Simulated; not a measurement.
# Fe4Si2O8, PBE: a self-consistent calculation at fixed positions

Program: an electronic-structure code (development build), plane waves with its own PAW datasets. The cell matches entry 9005826 of the Crystallography Open Database, at 0.977 times its volume per atom.

## Input

Lengths are in Å, energies in eV and positions fractional. Keys for the starting density, mixing and convergence are left out.

```yaml
crystal:
  lattice:
    - [0.0, 4.13723924, 4.13723924]
    - [4.13723924, 0.0, 4.13723924]
    - [4.13723924, 4.13723924, 0.0]
  atoms:
    - { symbol: Fe, position: [0.625, 0.625, 0.625], spin: 4.0 }
    - { symbol: Fe, position: [0.125, 0.625, 0.625], spin: -4.0 }
    - { symbol: Fe, position: [0.625, 0.625, 0.125], spin: 4.0 }
    - { symbol: Fe, position: [0.625, 0.125, 0.625], spin: -4.0 }
    - { symbol: Si, position: [0.0, 0.0, 0.0] }
    - { symbol: Si, position: [0.25, 0.25, 0.25] }
    - { symbol: O, position: [0.3654, 0.3654, 0.3654] }
    - { symbol: O, position: [0.3462, 0.8846, 0.8846] }
    - { symbol: O, position: [0.3654, 0.3654, 0.9038] }
    - { symbol: O, position: [0.8846, 0.3462, 0.8846] }
    - { symbol: O, position: [0.9038, 0.3654, 0.3654] }
    - { symbol: O, position: [0.8846, 0.8846, 0.8846] }
    - { symbol: O, position: [0.3654, 0.9038, 0.3654] }
    - { symbol: O, position: [0.8846, 0.8846, 0.3462] }
kpoints:
  mp_grid: { grid: [4, 4, 4], shift: [0.0, 0.0, 0.0] }
magnetization:
  spin_polarized: true
scf:
  occupations: { method: fermi_dirac }
hamiltonian:
  pseudopotentials: { kind: paw }
  xc: pbe
basis:
  ecutwfc: 420
```

## Result

- Free energy: -23736.8310 eV per cell, -1695.4879 eV per atom (its zero depends on the PAW datasets)
- Energy extrapolated to zero smearing: -23736.7283 eV per cell
- Valence electrons: 120
- k-points at the start of the run: 18
- Spin: collinear
- Total spin moment of the cell: about -16.0 μB

Electrons near each atom are the smooth valence density's integral over a sphere (radii in Å: Fe 1.40, Si 1.40, O 0.95). The spheres may overlap, only waves up to 11 Å⁻¹ are summed, and the values aren't ionic charges. The spin moments are the program's own, from other spheres that don't overlap.

| Atom | Electrons | Spin moment, μB |
|---|---|---|
| Fe 1 | 15.42 | -3.43 |
| Fe 2 | 15.42 | -3.43 |
| Fe 3 | 15.42 | -3.43 |
| Fe 4 | 15.42 | -3.43 |
| Si 5 | 6.77 | -0.01 |
| Si 6 | 6.77 | -0.01 |
| O 7 | 5.82 | -0.14 |
| O 8 | 5.82 | -0.14 |
| O 9 | 5.82 | -0.14 |
| O 10 | 5.82 | -0.14 |
| O 11 | 5.82 | -0.14 |
| O 12 | 5.82 | -0.14 |
| O 13 | 5.82 | -0.14 |
| O 14 | 5.82 | -0.14 |

Long-wave Fourier components of the smooth valence density, as its integral over the cell times exp(-iG·r), in electrons:

| h k l | d, Å | Re | Im |
|---|---|---|---|
| 0 0 1 | 4.777 | -14.3 | 14.3 |
| 0 1 0 | 4.777 | -14.3 | 14.3 |
| 1 0 0 | 4.777 | -14.3 | 14.3 |
| 1 1 1 | 4.777 | -14.3 | -14.3 |
| 0 1 -1 | 2.925 | 2.19 | 0.00 |
| 1 0 -1 | 2.925 | 2.19 | 0.00 |
| 1 1 2 | 2.925 | 2.19 | 0.00 |
| 1 2 1 | 2.925 | 2.19 | 0.00 |
| 1 -1 0 | 2.925 | 2.19 | 0.00 |
| 2 1 1 | 2.925 | 2.19 | 0.00 |
| 1 1 -1 | 2.495 | 15.5 | -15.5 |
| 1 2 0 | 2.495 | 15.5 | 15.5 |
| 2 1 0 | 2.495 | 15.5 | 15.5 |
| 2 2 1 | 2.495 | 15.5 | -15.5 |

This state isn't known to be the ground state.
